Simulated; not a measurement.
# Si2CeAg2, r2SCAN: a self-consistent calculation at fixed positions

Program: an electronic-structure code (development build), plane waves with its own PAW datasets. The cell is strained, with displaced atoms. It was generated, and needn't be a real material.

## Input

Lengths are in Å, energies in eV and positions fractional. Keys for the starting density, mixing and convergence are left out.

```yaml
crystal:
  lattice:
    - [-0.022438, 4.288705, 0.043406]
    - [4.317414, -0.022438, -0.009132]
    - [2.158927, 2.078761, -5.395371]
  atoms:
    - { symbol: Si, position: [0.36788, 0.36465, 0.259093] }
    - { symbol: Si, position: [0.655954, 0.62543, 0.745571] }
    - { symbol: Ce, position: [0.000769, 0.047648, 0.006428] }
    - { symbol: Ag, position: [0.778394, 0.177309, 0.517479] }
    - { symbol: Ag, position: [0.256674, 0.776552, 0.509945] }
kpoints:
  mp_grid: { grid: [5, 5, 4], shift: [0.0, 0.5, 0.5] }
magnetization:
  spin_polarized: false
scf:
  occupations: { method: fermi_dirac }
  lower_state_search: "off"
hamiltonian:
  pseudopotentials: { kind: paw }
  xc: r2scan
basis:
  ecutwfc: 500
```

## Result

- Free energy: -23076.4978 eV per cell, -4615.2996 eV per atom (its zero depends on the PAW datasets)
- Energy extrapolated to zero smearing: -23076.3848 eV per cell
- Valence electrons: 58
- k-points at the start of the run: 50
- Spin: not polarised

Electrons near each atom are the smooth valence density's integral over a sphere (radii in Å: Si 1.40, Ce 1.40, Ag 1.40). The spheres may overlap, only waves up to 11 Å⁻¹ are summed, and the values aren't ionic charges.

| Atom | Electrons |
|---|---|
| Si 1 | 3.38 |
| Si 2 | 3.54 |
| Ce 3 | 9.22 |
| Ag 4 | 18.44 |
| Ag 5 | 18.40 |

Long-wave Fourier components of the smooth valence density, as the integral over the cell of the density times exp(-iG·r), in electrons:

| h k l | d, Å | Re | Im |
|---|---|---|---|
| 0 0 1 | 5.412 | -24.6 | 2.51 |
| 0 1 1 | 4.016 | -4.99 | -2.84 |
| 1 0 0 | 4.014 | 6.26 | -0.07 |
| 0 1 0 | 4.004 | 12.7 | -0.77 |
| 1 0 1 | 3.959 | 0.94 | 0.52 |
| 1 -1 0 | 3.058 | -16.4 | 7.14 |
| 1 1 1 | 3.027 | -18.4 | -0.39 |
| 1 0 -1 | 2.788 | 4.27 | 0.09 |
| 0 1 2 | 2.774 | 11.1 | -1.62 |
| 0 1 -1 | 2.763 | -2.64 | -2.75 |
| 1 0 2 | 2.734 | 7.41 | -1.20 |
| 0 0 2 | 2.706 | 24.9 | -4.25 |
| 1 -1 -1 | 2.682 | 24.5 | -2.44 |
| 1 1 0 | 2.655 | 25.3 | -0.27 |

This state isn't known to be the ground state. Spin polarisation was switched off, and a magnetic state may lie much lower.
